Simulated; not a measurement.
# CeTi2Ru3, a composed functional: a self-consistent calculation at fixed positions

Program: an electronic-structure code (development build), plane waves with its own PAW datasets. The cell is a known structure type with other elements put in, at an estimated volume. It was generated, and needn't be a real material.

## Input

Lengths are in Å, energies in eV and positions fractional. Keys for the starting density, mixing and convergence are left out.

```yaml
crystal:
  lattice:
    - [2.955029, 5.118255, 0.0]
    - [-2.955029, 5.118255, 0.0]
    - [0.0, 0.0, 3.262101]
  atoms:
    - { symbol: Ce, position: [0.0, 0.0, 0.0] }
    - { symbol: Ti, position: [0.3333, 0.3334, 0.0] }
    - { symbol: Ti, position: [0.6666, 0.6667, 0.0] }
    - { symbol: Ru, position: [0.5, 0.5, 0.5] }
    - { symbol: Ru, position: [0.5, 0.0, 0.5] }
    - { symbol: Ru, position: [0.0, 0.5, 0.5] }
kpoints:
  mp_grid: { grid: [2, 2, 4], shift: [0, 0, 0] }
magnetization:
  spin_polarized: false
scf:
  occupations: { method: cold, width: 0.0267 }
hamiltonian:
  pseudopotentials: { kind: paw }
  xc:
    exchange: pbe
    correlation: pbe
    exx: [{ coeff: 0.38, omega: 0.471 }, { coeff: 0.034 }]
basis:
  ecutwfc: 420
```

## Result

The hybrid ran on the mesh above. Its free energy and density were then corrected to a 4×4×6 mesh, by adding the change that a PBE run showed between the two meshes.

- Free energy: -29224.2332 eV per cell, -4870.7055 eV per atom (its zero depends on the PAW datasets)
- Valence electrons: 84
- k-points at the start of the run: 9
- Spin: not polarised

Electrons near each atom are the smooth valence density's integral over a sphere (radii in Å: Ce 1.40, Ti 1.40, Ru 1.40). The spheres may overlap, only waves up to 11 Å⁻¹ are summed, and the values aren't ionic charges.

| Atom | Electrons |
|---|---|
| Ce 1 | 9.15 |
| Ti 2 | 11.91 |
| Ti 3 | 11.91 |
| Ru 4 | 15.62 |
| Ru 5 | 15.62 |
| Ru 6 | 15.62 |

Long-wave Fourier components of the smooth valence density, as its integral over the cell times exp(-iG·r), in electrons:

| h k l | d, Å | Re | Im |
|---|---|---|---|
| 0 1 0 | 5.118 | -14.9 | 0.00 |
| 1 0 0 | 5.118 | -14.9 | 0.00 |
| 1 1 0 | 5.118 | -14.9 | 0.00 |
| 0 0 1 | 3.262 | -10.8 | 0.00 |
| 1 -1 0 | 2.955 | 8.90 | 0.01 |
| 1 2 0 | 2.955 | 8.90 | 0.00 |
| 2 1 0 | 2.955 | 8.90 | 0.00 |
| 0 1 1 | 2.751 | 5.82 | 0.00 |
| 0 1 -1 | 2.751 | 5.82 | 0.00 |
| 1 0 1 | 2.751 | 5.82 | 0.00 |
| 1 0 -1 | 2.751 | 5.82 | 0.00 |
| 1 1 1 | 2.751 | 5.82 | 0.00 |
| 1 1 -1 | 2.751 | 5.82 | 0.00 |
| 0 2 0 | 2.559 | 21.3 | 0.00 |

This state isn't known to be the ground state.
